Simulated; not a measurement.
# Cs2O4N8C2, LDA: a self-consistent calculation at fixed positions

Program: an electronic-structure code (development build), plane waves with its own PAW datasets. The cell is a slab in vacuum. It was generated, and needn't be a real material.

## Input

Lengths are in Å, energies in eV and positions fractional. Keys for the starting density, mixing and convergence are left out.

```yaml
crystal:
  lattice:
    - [7.147573, 0.0, 0.0]
    - [3.678425, 6.607765, 0.0]
    - [0.0, 0.0, 12.252316]
  atoms:
    - { symbol: Cs, position: [0.342158, 0.6002, 0.314298] }
    - { symbol: Cs, position: [0.022321, 0.25274, 0.16005] }
    - { symbol: O, position: [0.555325, 0.329419, 0.126646] }
    - { symbol: O, position: [0.813549, 0.497742, 0.342523] }
    - { symbol: O, position: [0.035243, 0.017153, 0.388337] }
    - { symbol: O, position: [0.309395, 0.807054, 0.088358] }
    - { symbol: "N", position: [0.604352, 0.242639, 0.038493] }
    - { symbol: "N", position: [0.480247, 0.736754, 0.045595] }
    - { symbol: "N", position: [0.40623, 0.250469, 0.008325] }
    - { symbol: "N", position: [0.683246, 0.726138, 0.077359] }
    - { symbol: "N", position: [0.508494, 0.0402, 0.294289] }
    - { symbol: "N", position: [0.8544, 0.796758, 0.177616] }
    - { symbol: "N", position: [0.494223, 0.9354, 0.223468] }
    - { symbol: "N", position: [0.874001, 0.9055, 0.257306] }
    - { symbol: C, position: [0.722454, 0.009961, 0.313853] }
    - { symbol: C, position: [0.653283, 0.821692, 0.153843] }
kpoints:
  mp_grid: { grid: [3, 3, 1], shift: [0.5, 0.0, 0.0] }
magnetization:
  spin_polarized: false
scf:
  occupations: { method: fermi_dirac, width: 0.0124 }
  lower_state_search: "off"
hamiltonian:
  pseudopotentials: { kind: paw }
  xc: lda
basis:
  ecutwfc: 420
```

## Result

- Free energy: -16681.2213 eV per cell, -1042.5763 eV per atom (its zero depends on the PAW datasets)
- Energy extrapolated to zero smearing: -16681.2040 eV per cell
- Valence electrons: 90
- k-points at the start of the run: 5
- Spin: not polarised

Electrons near each atom are the smooth valence density's integral over a sphere (radii in Å: Cs 1.40, O 0.95, N 1.02, C 1.06). The spheres may overlap, only waves up to 11 Å⁻¹ are summed, and the values aren't ionic charges.

| Atom | Electrons |
|---|---|
| Cs 1 | 6.67 |
| Cs 2 | 6.68 |
| O 3 | 5.95 |
| O 4 | 5.22 |
| O 5 | 5.17 |
| O 6 | 5.96 |
| N 7 | 5.62 |
| N 8 | 5.67 |
| N 9 | 4.61 |
| N 10 | 5.69 |
| N 11 | 5.56 |
| N 12 | 5.42 |
| N 13 | 5.76 |
| N 14 | 5.71 |
| C 15 | 4.73 |
| C 16 | 5.88 |

Long-wave Fourier components of the smooth valence density, as its integral over the cell times exp(-iG·r), in electrons:

| h k l | d, Å | Re | Im |
|---|---|---|---|
| 0 0 1 | 12.252 | 23.0 | -61.0 |
| 0 1 0 | 6.608 | 11.2 | 7.02 |
| 1 1 0 | 6.328 | 0.08 | -0.46 |
| 1 0 0 | 6.245 | -15.3 | 11.0 |
| 0 0 2 | 6.126 | -10.3 | -12.4 |
| 0 1 1 | 5.816 | 7.05 | -9.71 |
| 0 1 -1 | 5.816 | -8.83 | 10.0 |
| 1 1 1 | 5.623 | -4.13 | 1.83 |
| 1 1 -1 | 5.623 | -4.41 | -2.33 |
| 1 0 1 | 5.564 | -7.71 | 6.65 |
| 1 0 -1 | 5.564 | -28.2 | -3.87 |
| 0 1 2 | 4.492 | -3.83 | -5.84 |
| 0 1 -2 | 4.492 | -10.4 | -5.74 |
| 1 1 2 | 4.402 | 4.36 | 0.83 |

This state isn't known to be the ground state.
